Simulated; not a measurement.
# Yb2Ag4Hf4, PBE: a self-consistent calculation at fixed positions

Program: an electronic-structure code (development build), plane waves with its own PAW datasets. The cell is a known structure type with other elements put in, at an estimated volume. It was generated, and needn't be a real material.

## Input

Lengths are in Å, energies in eV and positions fractional. Keys for the starting density, mixing and convergence are left out.

```yaml
crystal:
  lattice:
    - [2.13129024, 6.39386971, -5.6062188]
    - [4.26257947, 0.0, 0.0]
    - [-2.13129024, 2.13128924, 5.6062188]
  atoms:
    - { symbol: Yb, position: [0.0, 0.0, 0.0], spin: 1.0 }
    - { symbol: Yb, position: [0.5, 0.0, 0.5], spin: 1.0 }
    - { symbol: Ag, position: [0.125, 0.25, 0.625], spin: 0.0 }
    - { symbol: Ag, position: [0.625, 0.25, 0.125], spin: 0.0 }
    - { symbol: Ag, position: [0.375, 0.75, 0.875], spin: 0.0 }
    - { symbol: Ag, position: [0.875, 0.75, 0.375], spin: 0.0 }
    - { symbol: Hf, position: [0.3125, 0.375, 0.0625], spin: 0.0 }
    - { symbol: Hf, position: [0.8125, 0.375, 0.5625], spin: 0.0 }
    - { symbol: Hf, position: [0.1875, 0.625, 0.4375], spin: 0.0 }
    - { symbol: Hf, position: [0.6875, 0.625, 0.9375], spin: 0.0 }
kpoints:
  mp_grid: { grid: [3, 5, 3], shift: [0.0, 0.0, 0.5] }
magnetization:
  spin_polarized: true
scf:
  occupations: { method: fermi_dirac }
hamiltonian:
  pseudopotentials: { kind: paw }
  xc: pbe
basis:
  ecutwfc: 420
```

## Result

- Free energy: -120830.3490 eV per cell, -12083.0349 eV per atom (its zero depends on the PAW datasets)
- Energy extrapolated to zero smearing: -120830.1279 eV per cell
- Valence electrons: 228
- k-points at the start of the run: 23
- Spin: collinear

Electrons near each atom are the smooth valence density's integral over a sphere (radii in Å: Yb 1.40, Ag 1.40, Hf 1.40). The spheres may overlap, only waves up to 11 Å⁻¹ are summed, and the values aren't ionic charges. The spin moments are the program's own, from other spheres that don't overlap.

| Atom | Electrons | Spin moment, μB |
|---|---|---|
| Yb 1 | 22.04 | 0.05 |
| Yb 2 | 22.04 | 0.05 |
| Ag 3 | 18.58 | 0.01 |
| Ag 4 | 18.58 | 0.01 |
| Ag 5 | 18.58 | 0.01 |
| Ag 6 | 18.58 | 0.01 |
| Hf 7 | 24.28 | 0.08 |
| Hf 8 | 24.28 | 0.08 |
| Hf 9 | 24.28 | 0.08 |
| Hf 10 | 24.28 | 0.08 |

Long-wave Fourier components of the smooth valence density, as its integral over the cell times exp(-iG·r), in electrons:

| h k l | d, Å | Re | Im |
|---|---|---|---|
| 1 0 -1 | 5.606 | -24.5 | 0.00 |
| 2 0 0 | 3.984 | -19.7 | 0.00 |
| 0 1 0 | 3.984 | -19.7 | 0.00 |
| 1 1 -1 | 3.984 | -19.7 | 0.00 |
| 1 0 1 | 3.984 | -19.7 | 0.00 |
| 1 -1 1 | 3.014 | 52.0 | 0.00 |
| 2 1 0 | 3.014 | 52.0 | 0.00 |
| 3 0 -1 | 2.810 | 78.4 | 0.00 |
| 1 -1 -1 | 2.810 | 78.4 | 0.00 |
| 2 1 -2 | 2.810 | 78.4 | 0.00 |
| 0 0 2 | 2.810 | 78.4 | 0.00 |
| 2 0 -2 | 2.803 | 13.4 | 0.00 |
| 2 -1 0 | 2.655 | 75.6 | 0.00 |
| 3 1 -1 | 2.655 | 75.6 | 0.00 |

This state isn't known to be the ground state.
